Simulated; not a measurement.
# P2Co4, r2SCAN: a self-consistent calculation at fixed positions

Program: an electronic-structure code (development build), plane waves with its own PAW datasets. The cell is a known structure type with other elements put in, then strained and with its atoms displaced. It was generated, and needn't be a real material.

## Input

Lengths are in Å, energies in eV and positions fractional. Keys for the starting density, mixing and convergence are left out.

```yaml
crystal:
  lattice:
    - [-0.040445, 3.221021, 3.540531]
    - [3.440047, -0.062422, 3.562509]
    - [3.330975, 3.133927, 0.04665]
  atoms:
    - { symbol: P, position: [0.942558, 0.012935, 0.049648] }
    - { symbol: P, position: [0.267929, 0.304481, 0.272262] }
    - { symbol: Co, position: [0.59379, 0.647646, 0.654937] }
    - { symbol: Co, position: [0.153826, 0.586339, 0.559356] }
    - { symbol: Co, position: [0.727817, 0.557837, 0.08505] }
    - { symbol: Co, position: [0.608893, 0.207722, 0.543039] }
kpoints:
  mp_grid: { grid: [5, 5, 5], shift: [0.5, 0.0, 0.5] }
magnetization:
  spin_polarized: false
scf:
  occupations: { method: fermi_dirac }
  lower_state_search: "off"
hamiltonian:
  pseudopotentials: { kind: paw }
  xc: r2scan
basis:
  ecutwfc: 500
```

## Result

- Free energy: -22039.1176 eV per cell, -3673.1863 eV per atom (its zero depends on the PAW datasets)
- Energy extrapolated to zero smearing: -22038.9673 eV per cell
- Valence electrons: 78
- k-points at the start of the run: 63
- Spin: not polarised

Electrons near each atom are the smooth valence density's integral over a sphere (radii in Å: P 1.39, Co 1.39). The spheres may overlap, only waves up to 11 Å⁻¹ are summed, and the values aren't ionic charges.

| Atom | Electrons |
|---|---|
| P 1 | 4.41 |
| P 2 | 4.79 |
| Co 3 | 16.94 |
| Co 4 | 17.48 |
| Co 5 | 17.43 |
| Co 6 | 17.63 |

Long-wave Fourier components of the smooth valence density, as the integral over the cell of the density times exp(-iG·r), in electrons:

| h k l | d, Å | Re | Im |
|---|---|---|---|
| 0 1 0 | 3.970 | -28.4 | 7.20 |
| 1 0 0 | 3.940 | -14.4 | 17.4 |
| 1 1 1 | 3.866 | -7.56 | -23.9 |
| 0 0 1 | 3.800 | -20.3 | 9.86 |
| 1 1 0 | 3.528 | 2.54 | 0.80 |
| 0 1 1 | 3.403 | -4.35 | 0.77 |
| 1 0 1 | 3.206 | 9.73 | 1.69 |
| 1 2 1 | 2.474 | -1.00 | 19.2 |
| 1 0 -1 | 2.425 | 6.03 | 15.2 |
| 1 -1 0 | 2.388 | -1.67 | -7.36 |
| 2 1 1 | 2.382 | -0.31 | -8.30 |
| 0 1 -1 | 2.363 | 7.03 | 6.29 |
| 1 1 2 | 2.282 | -3.90 | 14.3 |
| 1 2 0 | 2.117 | 19.3 | 4.74 |

This state isn't known to be the ground state. Spin polarisation was switched off, and a magnetic state may lie much lower.
